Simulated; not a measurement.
# NaAlO4RhCo, r2SCAN: a self-consistent calculation at fixed positions

Program: an electronic-structure code (development build), plane waves with its own PAW datasets. The cell is a stack of two films. It was generated, and needn't be a real material.

## Input

Lengths are in Å, energies in eV and positions fractional. Keys for the starting density, mixing and convergence are left out.

```yaml
crystal:
  lattice:
    - [5.827365, -0.015184, 0.00844]
    - [-0.363024, -2.751046, -0.014944]
    - [0.007505, 0.026752, 5.161288]
  atoms:
    - { symbol: Na, position: [0.540591, 0.18113, 0.167538], spin: 0.0 }
    - { symbol: Al, position: [0.006707, 0.905946, 0.39144], spin: 0.0 }
    - { symbol: O, position: [0.206105, 0.510122, 0.261867], spin: 0.0 }
    - { symbol: O, position: [0.871419, 0.853071, 0.056523], spin: 0.0 }
    - { symbol: Rh, position: [0.484578, 0.062007, 0.702478], spin: 1.0 }
    - { symbol: Co, position: [0.988253, 0.564756, 0.705733], spin: -3.0 }
    - { symbol: O, position: [0.793287, 0.082358, 0.80745], spin: 0.0 }
    - { symbol: O, position: [0.173212, 0.072264, 0.602991], spin: 0.0 }
kpoints:
  mp_grid: { grid: [3, 6, 4], shift: [0.0, 0.0, 0.5] }
magnetization:
  spin_polarized: true
scf:
  occupations: { method: fermi_dirac }
hamiltonian:
  pseudopotentials: { kind: paw }
  xc: r2scan
total_charge: 1
basis:
  ecutwfc: 500
```

## Result

- Free energy: -15851.3875 eV per cell, -1981.4234 eV per atom (its zero depends on the PAW datasets)
- Energy extrapolated to zero smearing: -15851.3339 eV per cell
- Valence electrons: 69
- k-points at the start of the run: 36
- Spin: collinear
- Total spin moment of the cell: about -2.0 μB

Electrons near each atom are the smooth valence density's integral over a sphere (radii in Å: Na 1.40, Al 1.40, O 0.95, Rh 1.40, Co 1.39). The spheres may overlap, only waves up to 11 Å⁻¹ are summed, and the values aren't ionic charges. The spin moments are the program's own, from other spheres that don't overlap.

| Atom | Electrons | Spin moment, μB |
|---|---|---|
| Na 1 | 8.53 | 0.00 |
| Al 2 | 5.55 | 0.00 |
| O 3 | 5.57 | -0.58 |
| O 4 | 5.66 | -0.04 |
| Rh 5 | 16.51 | -0.51 |
| Co 6 | 18.45 | -0.36 |
| O 7 | 5.84 | -0.04 |
| O 8 | 6.09 | -0.07 |

Long-wave Fourier components of the smooth valence density, as its integral over the cell times exp(-iG·r), in electrons:

| h k l | d, Å | Re | Im |
|---|---|---|---|
| 1 0 0 | 5.779 | 4.12 | 0.58 |
| 0 0 1 | 5.161 | -3.52 | 21.1 |
| 1 0 1 | 3.852 | -6.44 | 16.8 |
| 1 0 -1 | 3.847 | 0.88 | 3.01 |
| 2 0 0 | 2.890 | 18.7 | 1.07 |
| 0 1 0 | 2.752 | 6.61 | -4.95 |
| 1 -1 0 | 2.618 | -17.6 | -10.3 |
| 0 0 2 | 2.580 | -23.2 | -20.0 |
| 2 0 1 | 2.523 | -9.10 | 18.2 |
| 2 0 -1 | 2.520 | 3.89 | -9.08 |
| 0 1 -1 | 2.439 | 4.23 | -3.19 |
| 0 1 1 | 2.418 | 0.54 | 3.80 |
| 1 1 0 | 2.369 | -18.2 | 17.7 |
| 1 0 2 | 2.358 | -0.21 | 2.46 |

This state isn't known to be the ground state.
